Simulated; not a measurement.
# Os4Rb4Ge4, a composed functional: a self-consistent calculation at fixed positions

Program: an electronic-structure code (development build), plane waves with its own PAW datasets. The cell is a known structure type with other elements put in, at an estimated volume. It was generated, and needn't be a real material.

## Input

Lengths are in Å, energies in eV and positions fractional. Keys for the starting density, mixing and convergence are left out.

```yaml
crystal:
  lattice:
    - [7.609579, 0.0, 0.0]
    - [0.0, 4.743476, 0.0]
    - [0.0, 0.0, 7.958155]
  atoms:
    - { symbol: Os, position: [0.34547, 0.25, 0.43771] }
    - { symbol: Os, position: [0.15453, 0.75, 0.93771] }
    - { symbol: Os, position: [0.84547, 0.25, 0.06229] }
    - { symbol: Os, position: [0.65453, 0.75, 0.56229] }
    - { symbol: Rb, position: [0.00745, 0.25, 0.6919] }
    - { symbol: Rb, position: [0.49255, 0.75, 0.1919] }
    - { symbol: Rb, position: [0.50745, 0.25, 0.8081] }
    - { symbol: Rb, position: [0.99255, 0.75, 0.3081] }
    - { symbol: Ge, position: [0.20722, 0.25, 0.10653] }
    - { symbol: Ge, position: [0.29278, 0.75, 0.60653] }
    - { symbol: Ge, position: [0.70722, 0.25, 0.39347] }
    - { symbol: Ge, position: [0.79278, 0.75, 0.89347] }
kpoints:
  mp_grid: { grid: [3, 4, 3], shift: [0.5, 0.0, 0.0] }
magnetization:
  spin_polarized: false
scf:
  occupations: { method: fermi_dirac }
  lower_state_search: "off"
hamiltonian:
  pseudopotentials: { kind: paw }
  xc: { exchange: { b88: 0.44, rpbe: 0.56 }, correlation: lyp }
basis:
  ecutwfc: 420
```

## Result

- Free energy: -75887.0556 eV per cell, -6323.9213 eV per atom (its zero depends on the PAW datasets)
- Energy extrapolated to zero smearing: -75886.8508 eV per cell
- Valence electrons: 156
- k-points at the start of the run: 12
- Spin: not polarised

Electrons near each atom are the smooth valence density's integral over a sphere (radii in Å: Os 1.40, Rb 1.40, Ge 1.40). The spheres may overlap, only waves up to 11 Å⁻¹ are summed, and the values aren't ionic charges.

| Atom | Electrons |
|---|---|
| Os 1 | 14.56 |
| Os 2 | 14.56 |
| Os 3 | 14.56 |
| Os 4 | 14.56 |
| Rb 5 | 7.58 |
| Rb 6 | 7.58 |
| Rb 7 | 7.58 |
| Rb 8 | 7.58 |
| Ge 9 | 12.86 |
| Ge 10 | 12.86 |
| Ge 11 | 12.86 |
| Ge 12 | 12.86 |

Long-wave Fourier components of the smooth valence density, as its integral over the cell times exp(-iG·r), in electrons:

| h k l | d, Å | Re | Im |
|---|---|---|---|
| 1 0 1 | 5.500 | 28.5 | 0.00 |
| 1 0 -1 | 5.500 | 28.5 | 0.00 |
| 0 1 1 | 4.075 | -24.4 | 0.00 |
| 0 1 -1 | 4.075 | 24.4 | 0.00 |
| 0 0 2 | 3.979 | 26.1 | 0.00 |
| 2 0 0 | 3.805 | -32.4 | 0.00 |
| 1 1 1 | 3.592 | 0.91 | 0.00 |
| 1 1 -1 | 3.592 | 0.91 | 0.00 |
| 1 -1 1 | 3.592 | -0.91 | 0.00 |
| 1 -1 -1 | 3.592 | -0.91 | 0.00 |
| 1 0 2 | 3.526 | -15.6 | 0.00 |
| 1 0 -2 | 3.526 | 15.6 | 0.00 |
| 2 0 1 | 3.433 | 3.12 | 0.00 |
| 2 0 -1 | 3.433 | -3.12 | 0.00 |

This state isn't known to be the ground state.
